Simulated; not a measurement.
# Ni2Sb2, PBE +U: a self-consistent calculation at fixed positions

Program: an electronic-structure code (development build), plane waves with its own PAW datasets. The cell is a known structure type with other elements put in, at an estimated volume. It was generated, and needn't be a real material.

## Input

Lengths are in Å, energies in eV and positions fractional. Keys for the starting density, mixing and convergence are left out.

```yaml
crystal:
  lattice:
    - [5.47373836, 2.73686918, 2.73686918]
    - [2.73686918, 5.47373836, 2.73686918]
    - [2.73686918, 2.73686918, 5.47373836]
  atoms:
    - { symbol: Ni, position: [0.0, 0.0, 0.0], spin: 3.0 }
    - { symbol: Ni, position: [0.5, 0.5, 0.5], spin: 3.0 }
    - { symbol: Sb, position: [0.25, 0.25, 0.25] }
    - { symbol: Sb, position: [0.75, 0.75, 0.75] }
kpoints:
  mp_grid: { grid: [5, 5, 5], shift: [0.0, 0.0, 0.0] }
magnetization:
  spin_polarized: true
scf:
  occupations: { method: gaussian, width: 0.0395 }
hamiltonian:
  pseudopotentials: { kind: paw }
  xc: pbe
  hubbard:
    projectors: all-electron-ortho-atomic
    sites: [{ species: Ni, l: d, u_eff: 3.5 }]
basis:
  ecutwfc: 420
```

## Result

- Free energy: -24645.0519 eV per cell, -6161.2630 eV per atom (its zero depends on the PAW datasets)
- Energy extrapolated to zero smearing: -24645.0508 eV per cell
- Valence electrons: 66
- k-points at the start of the run: 63 (the crystal's symmetry wasn't imposed)
- Spin: collinear
- Total spin moment of the cell: about 0.4 μB

Electrons near each atom are the smooth valence density's integral over a sphere (radii in Å: Ni 1.38, Sb 1.40). The spheres may overlap, only waves up to 11 Å⁻¹ are summed, and the values aren't ionic charges. The spin moments are the program's own, from other spheres that don't overlap.

| Atom | Electrons | Spin moment, μB |
|---|---|---|
| Ni 1 | 17.55 | 0.15 |
| Ni 2 | 17.55 | 0.15 |
| Sb 3 | 12.99 | 0.01 |
| Sb 4 | 12.99 | 0.01 |

Long-wave Fourier components of the smooth valence density, as its integral over the cell times exp(-iG·r), in electrons:

| h k l | d, Å | Re | Im |
|---|---|---|---|
| 1 0 1 | 3.160 | 9.59 | 0.00 |
| 0 1 1 | 3.160 | 9.59 | 0.00 |
| 1 1 0 | 3.160 | 9.59 | 0.00 |
| 2 2 2 | 3.160 | 9.61 | 0.00 |
| 1 1 2 | 2.737 | 42.3 | 0.00 |
| 1 2 1 | 2.737 | 42.3 | 0.00 |
| 2 1 1 | 2.737 | 42.3 | 0.00 |
| 0 1 -1 | 1.935 | 31.8 | 0.00 |
| 1 0 -1 | 1.935 | 31.8 | 0.00 |
| 1 -1 0 | 1.935 | 31.8 | 0.00 |
| 2 3 3 | 1.935 | 31.7 | 0.00 |
| 3 2 3 | 1.935 | 31.7 | 0.00 |
| 3 3 2 | 1.935 | 31.7 | 0.00 |
| 0 0 2 | 1.650 | 8.47 | 0.00 |

This state isn't known to be the ground state.
